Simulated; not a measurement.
# VBa7O8, PBE +U: a self-consistent calculation at fixed positions

Program: an electronic-structure code (development build), plane waves with its own PAW datasets. The cell is a crystal's, with a point defect. It was generated, and needn't be a real material.

## Input

Lengths are in Å, energies in eV and positions fractional. Keys for the starting density, mixing and convergence are left out.

```yaml
crystal:
  lattice:
    - [0.0, 5.61789165, 5.61789165]
    - [5.61789165, 0.0, 5.61789165]
    - [5.61789165, 5.61789165, 0.0]
  atoms:
    - { symbol: V, position: [0.0, 0.0, 0.0], spin: 3.0 }
    - { symbol: Ba, position: [0.0, 0.0, 0.5] }
    - { symbol: Ba, position: [0.0, 0.5, 0.0] }
    - { symbol: Ba, position: [0.0, 0.5, 0.5] }
    - { symbol: Ba, position: [0.5, 0.0, 0.0] }
    - { symbol: Ba, position: [0.5, 0.0, 0.5] }
    - { symbol: Ba, position: [0.5, 0.5, 0.0] }
    - { symbol: Ba, position: [0.5, 0.5, 0.5] }
    - { symbol: O, position: [0.25, 0.25, 0.25] }
    - { symbol: O, position: [0.259887944, 0.259887944, 0.740112056] }
    - { symbol: O, position: [0.259887944, 0.740112056, 0.259887944] }
    - { symbol: O, position: [0.259887944, 0.740112056, 0.740112056] }
    - { symbol: O, position: [0.740112056, 0.259887944, 0.259887944] }
    - { symbol: O, position: [0.740112056, 0.259887944, 0.740112056] }
    - { symbol: O, position: [0.740112056, 0.740112056, 0.259887944] }
    - { symbol: O, position: [0.75, 0.75, 0.75] }
kpoints:
  mp_grid: { grid: [3, 3, 3], shift: [0.0, 0.0, 0.0] }
magnetization:
  spin_polarized: true
scf:
  occupations: { method: fermi_dirac }
hamiltonian:
  pseudopotentials: { kind: paw }
  xc: pbe
  hubbard:
    projectors: all-electron-ortho-atomic
    sites: [{ species: V, l: d, u_eff: 6.64 }]
basis:
  ecutwfc: 420
```

## Result

- Free energy: -49112.3508 eV per cell, -3069.5219 eV per atom (its zero depends on the PAW datasets)
- Energy extrapolated to zero smearing: -49112.3508 eV per cell
- Valence electrons: 131
- k-points at the start of the run: 4
- Spin: collinear
- Total spin moment of the cell: about 3.0 μB

Electrons near each atom are the smooth valence density's integral over a sphere (radii in Å: V 1.40, Ba 1.40, O 0.95). The spheres may overlap, only waves up to 11 Å⁻¹ are summed, and the values aren't ionic charges. The spin moments are the program's own, from other spheres that don't overlap.

| Atom | Electrons | Spin moment, μB |
|---|---|---|
| V 1 | 11.23 | 2.79 |
| Ba 2 | 7.39 | 0.00 |
| Ba 3 | 7.39 | 0.00 |
| Ba 4 | 7.39 | 0.00 |
| Ba 5 | 7.39 | 0.00 |
| Ba 6 | 7.39 | 0.00 |
| Ba 7 | 7.39 | 0.00 |
| Ba 8 | 7.44 | -0.01 |
| O 9 | 5.56 | 0.00 |
| O 10 | 5.53 | -0.03 |
| O 11 | 5.53 | -0.03 |
| O 12 | 5.53 | -0.03 |
| O 13 | 5.53 | -0.03 |
| O 14 | 5.53 | -0.03 |
| O 15 | 5.53 | -0.03 |
| O 16 | 5.56 | 0.00 |

Eigenvalues of the Hubbard occupation matrices (spin up; spin down):

- V 1 3d: 0.07 0.07 1.00 1.00 1.00; 0.01 0.01 0.01 0.04 0.04

Long-wave Fourier components of the smooth valence density, as its integral over the cell times exp(-iG·r), in electrons:

| h k l | d, Å | Re | Im |
|---|---|---|---|
| 0 0 1 | 6.487 | 1.53 | 0.00 |
| 0 1 0 | 6.487 | 1.53 | 0.00 |
| 1 0 0 | 6.487 | 1.53 | 0.00 |
| 1 1 1 | 6.487 | 1.53 | 0.00 |
| 0 1 1 | 5.618 | 3.95 | 0.00 |
| 1 0 1 | 5.618 | 3.95 | 0.00 |
| 1 1 0 | 5.618 | 3.95 | 0.00 |
| 0 1 -1 | 3.972 | 4.59 | 0.00 |
| 1 0 -1 | 3.972 | 4.59 | 0.00 |
| 1 1 2 | 3.972 | 4.59 | 0.00 |
| 1 2 1 | 3.972 | 4.59 | 0.00 |
| 1 -1 0 | 3.972 | 4.59 | 0.00 |
| 2 1 1 | 3.972 | 4.59 | 0.00 |
| 0 1 2 | 3.388 | 5.19 | 0.00 |

This state isn't known to be the ground state.
